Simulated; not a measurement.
# H8Ru2Cr4, PBE: a self-consistent calculation at fixed positions

Program: an electronic-structure code (development build), plane waves with its own PAW datasets. The cell is a known structure type with other elements put in, then strained and with its atoms displaced. It was generated, and needn't be a real material.

## Input

Lengths are in Å, energies in eV and positions fractional. Keys for the starting density, mixing and convergence are left out.

```yaml
crystal:
  lattice:
    - [3.270037, 3.967975, -0.017907]
    - [3.285841, -3.981138, -0.006616]
    - [0.016886, 0.006475, -4.546721]
  atoms:
    - { symbol: H, position: [0.292863, 0.741385, 0.472469] }
    - { symbol: H, position: [0.681487, 0.252854, 0.997843] }
    - { symbol: H, position: [0.720834, 0.268328, 0.48678] }
    - { symbol: H, position: [0.267958, 0.720941, 0.976749] }
    - { symbol: Ru, position: [0.147431, 0.891716, 0.759524] }
    - { symbol: Ru, position: [0.869317, 0.148405, 0.226482] }
    - { symbol: H, position: [0.896293, 0.646552, 0.752574] }
    - { symbol: H, position: [0.11143, 0.360526, 0.271518] }
    - { symbol: H, position: [0.674377, 0.878351, 0.240235] }
    - { symbol: H, position: [0.318905, 0.105749, 0.70635] }
    - { symbol: Cr, position: [0.662229, 0.929498, 0.768542] }
    - { symbol: Cr, position: [0.344662, 0.043311, 0.258982] }
    - { symbol: Cr, position: [0.934394, 0.674072, 0.234435] }
    - { symbol: Cr, position: [0.096314, 0.333219, 0.715723] }
kpoints:
  mp_grid: { grid: [4, 4, 4], shift: [0.0, 0.0, 0.5] }
magnetization:
  spin_polarized: false
scf:
  occupations: { method: fermi_dirac }
  lower_state_search: "off"
hamiltonian:
  pseudopotentials: { kind: paw }
  xc: pbe
basis:
  ecutwfc: 420
```

## Result

- Free energy: -25386.4271 eV per cell, -1813.3162 eV per atom (its zero depends on the PAW datasets)
- Energy extrapolated to zero smearing: -25386.1706 eV per cell
- Valence electrons: 96
- k-points at the start of the run: 32
- Spin: not polarised

Electrons near each atom are the smooth valence density's integral over a sphere (radii in Å: H 0.66, Ru 1.40, Cr 1.40). The spheres may overlap, only waves up to 11 Å⁻¹ are summed, and the values aren't ionic charges.

| Atom | Electrons |
|---|---|
| H 1 | 0.68 |
| H 2 | 0.73 |
| H 3 | 0.72 |
| H 4 | 0.77 |
| Ru 5 | 16.40 |
| Ru 6 | 16.19 |
| H 7 | 0.72 |
| H 8 | 0.80 |
| H 9 | 0.79 |
| H 10 | 1.09 |
| Cr 11 | 13.43 |
| Cr 12 | 13.59 |
| Cr 13 | 13.47 |
| Cr 14 | 13.49 |

Long-wave Fourier components of the smooth valence density, as its integral over the cell times exp(-iG·r), in electrons:

| h k l | d, Å | Re | Im |
|---|---|---|---|
| 0 1 0 | 5.068 | 29.0 | -0.07 |
| 1 0 0 | 5.048 | 24.6 | -2.73 |
| 0 0 1 | 4.547 | 1.74 | -0.28 |
| 1 -1 0 | 3.974 | -9.55 | 0.17 |
| 1 0 1 | 3.391 | 9.59 | 2.55 |
| 0 1 1 | 3.391 | -2.39 | 3.91 |
| 0 1 -1 | 3.378 | 7.32 | 1.69 |
| 1 0 -1 | 3.366 | -9.08 | 5.36 |
| 1 1 0 | 3.278 | -11.8 | -2.61 |
| 1 -1 1 | 2.997 | -15.4 | 4.27 |
| 1 -1 -1 | 2.988 | 14.4 | -5.25 |
| 1 1 1 | 2.668 | 2.62 | 0.66 |
| 1 1 -1 | 2.650 | 2.26 | 4.12 |
| 0 2 0 | 2.534 | 0.45 | 2.66 |

This state isn't known to be the ground state.
